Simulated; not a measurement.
# Se8Al4Li4, a composed functional: a self-consistent calculation at fixed positions

Program: an electronic-structure code (development build), plane waves with its own PAW datasets. The cell matches entry 4321118 of the Crystallography Open Database, at 1.030 times its volume per atom.

## Input

Lengths are in Å, energies in eV and positions fractional. Keys for the starting density, mixing and convergence are left out.

```yaml
crystal:
  lattice:
    - [6.89129182, 0.0, 0.0]
    - [0.0, 8.34877762, 0.0]
    - [0.0, 0.0, 6.58908825]
  atoms:
    - { symbol: Se, position: [0.0637, 0.1152, 0.6337] }
    - { symbol: Se, position: [0.9363, 0.8848, 0.1337] }
    - { symbol: Se, position: [0.4363, 0.6152, 0.1337] }
    - { symbol: Se, position: [0.5637, 0.3848, 0.6337] }
    - { symbol: Se, position: [0.406, 0.1371, 0.1131] }
    - { symbol: Se, position: [0.594, 0.8629, 0.6131] }
    - { symbol: Se, position: [0.094, 0.6371, 0.6131] }
    - { symbol: Se, position: [0.906, 0.3629, 0.1131] }
    - { symbol: Al, position: [0.0735, 0.1256, 0.0] }
    - { symbol: Al, position: [0.9265, 0.8744, 0.5] }
    - { symbol: Al, position: [0.4265, 0.6256, 0.5] }
    - { symbol: Al, position: [0.5735, 0.3744, 0.0] }
    - { symbol: Li, position: [0.0849, 0.6188, 0.003] }
    - { symbol: Li, position: [0.9151, 0.3812, 0.503] }
    - { symbol: Li, position: [0.4151, 0.1188, 0.503] }
    - { symbol: Li, position: [0.5849, 0.8812, 0.003] }
kpoints:
  mp_grid: { grid: [3, 2, 3], shift: [0.5, 0.5, 0.5] }
magnetization:
  spin_polarized: false
scf:
  occupations: { method: gaussian, width: 0.0335 }
  lower_state_search: "off"
hamiltonian:
  pseudopotentials: { kind: paw }
  xc: { exchange: { b88: 0.63, slater: 0.37 }, correlation: lda }
basis:
  ecutwfc: 420
```

## Result

- Free energy: -46741.5042 eV per cell, -2921.3440 eV per atom (its zero depends on the PAW datasets)
- Energy extrapolated to zero smearing: -46741.5042 eV per cell
- Valence electrons: 152
- k-points at the start of the run: 4
- Spin: not polarised

Electrons near each atom are the smooth valence density's integral over a sphere (radii in Å: Se 1.40, Al 1.40, Li 1.40). The spheres may overlap, only waves up to 11 Å⁻¹ are summed, and the values aren't ionic charges.

| Atom | Electrons |
|---|---|
| Se 1 | 15.21 |
| Se 2 | 15.21 |
| Se 3 | 15.21 |
| Se 4 | 15.21 |
| Se 5 | 15.20 |
| Se 6 | 15.20 |
| Se 7 | 15.20 |
| Se 8 | 15.20 |
| Al 9 | 2.22 |
| Al 10 | 2.22 |
| Al 11 | 2.22 |
| Al 12 | 2.22 |
| Li 13 | 2.73 |
| Li 14 | 2.73 |
| Li 15 | 2.73 |
| Li 16 | 2.73 |

Long-wave Fourier components of the smooth valence density, as its integral over the cell times exp(-iG·r), in electrons:

| h k l | d, Å | Re | Im |
|---|---|---|---|
| 1 1 0 | 5.315 | 6.48 | 0.00 |
| 1 -1 0 | 5.315 | 6.48 | 0.00 |
| 0 1 1 | 5.172 | 0.00 | -5.50 |
| 0 1 -1 | 5.172 | 0.00 | -5.50 |
| 0 2 0 | 4.174 | -0.84 | 0.00 |
| 1 1 1 | 4.137 | -0.84 | -2.35 |
| 1 1 -1 | 4.137 | 0.84 | -2.35 |
| 1 -1 1 | 4.137 | -0.84 | -2.35 |
| 1 -1 -1 | 4.137 | 0.84 | -2.35 |
| 1 2 0 | 3.570 | -51.1 | 0.00 |
| 1 -2 0 | 3.570 | 51.1 | 0.00 |
| 2 0 0 | 3.446 | 56.8 | 0.00 |
| 0 0 2 | 3.295 | 12.1 | -92.5 |
| 2 1 0 | 3.185 | 13.9 | 0.00 |

This state isn't known to be the ground state.
